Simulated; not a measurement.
# SrIrO3, PBE: a self-consistent calculation at fixed positions

Program: an electronic-structure code (development build), plane waves with its own PAW datasets. The cell is a known structure type with other elements put in, then strained and with its atoms displaced. It was generated, and needn't be a real material.

## Input

Lengths are in Å, energies in eV and positions fractional. Keys for the starting density, mixing and convergence are left out.

```yaml
crystal:
  lattice:
    - [3.810137, -0.051887, -0.008992]
    - [-0.051887, 3.871296, 0.002998]
    - [-0.008992, 0.002998, 3.876195]
  atoms:
    - { symbol: Sr, position: [0.972482, 0.967871, 0.051793] }
    - { symbol: Ir, position: [0.499874, 0.530279, 0.536811] }
    - { symbol: O, position: [0.520932, 0.500852, 0.96679] }
    - { symbol: O, position: [0.987075, 0.455219, 0.482143] }
    - { symbol: O, position: [0.535349, 0.010923, 0.472747] }
kpoints:
  mp_grid: { grid: [5, 5, 5], shift: [0.5, 0.5, 0.5] }
magnetization:
  spin_polarized: false
scf:
  occupations: { method: fermi_dirac, width: 0.0555 }
hamiltonian:
  pseudopotentials: { kind: paw }
  xc: pbe
basis:
  ecutwfc: 420
```

## Result

- Free energy: -17179.8454 eV per cell, -3435.9691 eV per atom (its zero depends on the PAW datasets)
- Energy extrapolated to zero smearing: -17179.8277 eV per cell
- Valence electrons: 45
- k-points at the start of the run: 63
- Spin: not polarised

Electrons near each atom are the smooth valence density's integral over a sphere (radii in Å: Sr 1.40, Ir 1.40, O 0.95). The spheres may overlap, only waves up to 11 Å⁻¹ are summed, and the values aren't ionic charges.

| Atom | Electrons |
|---|---|
| Sr 1 | 8.20 |
| Ir 2 | 17.45 |
| O 3 | 5.99 |
| O 4 | 5.82 |
| O 5 | 5.84 |

Long-wave Fourier components of the smooth valence density, as the integral over the cell of the density times exp(-iG·r), in electrons:

| h k l | d, Å | Re | Im |
|---|---|---|---|
| 0 0 1 | 3.876 | -11.0 | 0.37 |
| 0 1 0 | 3.870 | -10.7 | 1.74 |
| 1 0 0 | 3.809 | -10.8 | 3.21 |
| 1 -1 0 | 2.752 | 8.83 | 2.59 |
| 0 1 1 | 2.741 | 7.77 | -3.87 |
| 0 1 -1 | 2.737 | 8.45 | 5.07 |
| 1 0 -1 | 2.723 | 7.96 | 3.96 |
| 1 0 1 | 2.711 | 8.54 | -3.98 |
| 1 1 0 | 2.679 | 8.53 | -1.03 |
| 1 -1 -1 | 2.249 | 6.51 | -5.45 |
| 1 -1 1 | 2.239 | 6.30 | -0.72 |
| 1 1 -1 | 2.206 | 5.06 | -0.33 |
| 1 1 1 | 2.201 | 6.59 | 4.37 |
| 0 0 2 | 1.938 | 14.7 | -0.89 |

This state isn't known to be the ground state.
